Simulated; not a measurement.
# Ge3Pt3Mn3, a composed functional: a self-consistent calculation at fixed positions

Program: an electronic-structure code (development build), plane waves with its own PAW datasets. The cell is a known structure type with other elements put in, at an estimated volume. It was generated, and needn't be a real material.

## Input

Lengths are in Å, energies in eV and positions fractional. Keys for the starting density, mixing and convergence are left out.

```yaml
crystal:
  lattice:
    - [3.391158, 5.873655, 0.0]
    - [-3.391158, 5.873655, 0.0]
    - [0.0, 0.0, 3.654217]
  atoms:
    - { symbol: Ge, position: [0.3333, 0.3334, 0.0] }
    - { symbol: Ge, position: [0.6667, 0.6666, 0.0] }
    - { symbol: Ge, position: [0.0, 0.0, 0.5] }
    - { symbol: Pt, position: [0.2589, 0.7411, 0.0] }
    - { symbol: Pt, position: [0.7411, 0.0, 0.0] }
    - { symbol: Pt, position: [0.0, 0.2589, 0.0] }
    - { symbol: Mn, position: [0.5914, 0.4086, 0.5] }
    - { symbol: Mn, position: [0.4086, 0.0, 0.5] }
    - { symbol: Mn, position: [0.0, 0.5914, 0.5] }
kpoints:
  mp_grid: { grid: [3, 3, 5], shift: [0.0, 0.0, 0.0] }
magnetization:
  spin_polarized: false
scf:
  occupations: { method: fermi_dirac, width: 0.0236 }
  lower_state_search: "off"
hamiltonian:
  pseudopotentials: { kind: paw }
  xc: { exchange: { b88: 0.8, pbe: 0.2 }, correlation: vwn5 }
basis:
  ecutwfc: 420
```

## Result

- Free energy: -62750.5251 eV per cell, -6972.2806 eV per atom (its zero depends on the PAW datasets)
- Energy extrapolated to zero smearing: -62750.5024 eV per cell
- Valence electrons: 141
- k-points at the start of the run: 12
- Spin: not polarised

Electrons near each atom are the smooth valence density's integral over a sphere (radii in Å: Ge 1.40, Pt 1.40, Mn 1.40). The spheres may overlap, only waves up to 11 Å⁻¹ are summed, and the values aren't ionic charges.

| Atom | Electrons |
|---|---|
| Ge 1 | 13.20 |
| Ge 2 | 13.20 |
| Ge 3 | 13.47 |
| Pt 4 | 17.14 |
| Pt 5 | 17.14 |
| Pt 6 | 17.14 |
| Mn 7 | 14.18 |
| Mn 8 | 14.17 |
| Mn 9 | 14.18 |

Long-wave Fourier components of the smooth valence density, as its integral over the cell times exp(-iG·r), in electrons:

| h k l | d, Å | Re | Im |
|---|---|---|---|
| 0 1 0 | 5.874 | 4.73 | 0.00 |
| 1 0 0 | 5.874 | 4.74 | 0.00 |
| 1 1 0 | 5.874 | 4.74 | 0.00 |
| 0 0 1 | 3.654 | 14.0 | 0.00 |
| 1 2 0 | 3.391 | 3.37 | 3.14 |
| 1 -1 0 | 3.391 | 3.37 | 3.14 |
| 2 1 0 | 3.391 | 3.37 | -3.14 |
| 0 1 1 | 3.103 | -2.56 | 0.00 |
| 0 1 -1 | 3.103 | -2.56 | 0.00 |
| 1 0 1 | 3.103 | -2.54 | 0.00 |
| 1 0 -1 | 3.103 | -2.54 | 0.00 |
| 1 1 1 | 3.103 | -2.54 | 0.00 |
| 1 1 -1 | 3.103 | -2.54 | 0.00 |
| 0 2 0 | 2.937 | 8.15 | 0.00 |

This state isn't known to be the ground state.
